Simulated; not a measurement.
# O2TmRb, PBE: a self-consistent calculation at fixed positions

Program: an electronic-structure code (development build), plane waves with its own PAW datasets. The cell is disordered. It was generated, and needn't be a real material.

## Input

Lengths are in Å, energies in eV and positions fractional. Keys for the starting density, mixing and convergence are left out.

```yaml
crystal:
  lattice:
    - [4.301916, -0.310558, -0.444886]
    - [0.141037, 3.827717, 3.058512]
    - [0.111502, -1.165081, 3.532482]
  atoms:
    - { symbol: O, position: [0.890204, 0.833801, 0.984122] }
    - { symbol: O, position: [0.578492, 0.612419, 0.122206] }
    - { symbol: Tm, position: [0.730778, 0.133408, 0.371281] }
    - { symbol: Rb, position: [0.185304, 0.608562, 0.603448] }
kpoints:
  mp_grid: { grid: [4, 4, 5], shift: [0.5, 0.5, 0.5] }
magnetization:
  spin_polarized: false
scf:
  occupations: { method: fermi_dirac }
  lower_state_search: "off"
hamiltonian:
  pseudopotentials: { kind: paw }
  xc: pbe
basis:
  ecutwfc: 420
```

## Result

- Free energy: -17311.7630 eV per cell, -4327.9408 eV per atom (its zero depends on the PAW datasets)
- Energy extrapolated to zero smearing: -17311.5707 eV per cell
- Valence electrons: 44
- k-points at the start of the run: 40
- Spin: not polarised

Electrons near each atom are the smooth valence density's integral over a sphere (radii in Å: O 0.95, Tm 1.40, Rb 1.40). The spheres may overlap, only waves up to 11 Å⁻¹ are summed, and the values aren't ionic charges.

| Atom | Electrons |
|---|---|
| O 1 | 5.57 |
| O 2 | 5.57 |
| Tm 3 | 20.92 |
| Rb 4 | 7.67 |

Long-wave Fourier components of the smooth valence density, as the integral over the cell of the density times exp(-iG·r), in electrons:

| h k l | d, Å | Re | Im |
|---|---|---|---|
| 0 1 0 | 4.579 | 6.50 | -2.11 |
| 1 0 0 | 4.317 | -0.44 | 18.7 |
| 0 0 1 | 3.487 | -7.47 | -12.3 |
| 0 1 1 | 3.399 | -14.2 | 4.92 |
| 1 -1 0 | 3.276 | -8.64 | 11.0 |
| 1 1 0 | 3.022 | 12.8 | 16.4 |
| 1 -1 -1 | 2.772 | 12.0 | -12.7 |
| 1 0 -1 | 2.732 | -13.3 | -8.76 |
| 1 0 1 | 2.694 | 14.4 | 1.36 |
| 1 1 1 | 2.580 | -3.78 | -16.3 |
| 0 1 -1 | 2.402 | 2.53 | 16.3 |
| 0 2 1 | 2.317 | -11.5 | 12.7 |
| 0 2 0 | 2.289 | -1.88 | -16.2 |
| 2 0 0 | 2.159 | -11.2 | -4.17 |

This state isn't known to be the ground state. Spin polarisation was switched off, and a magnetic state may lie much lower.
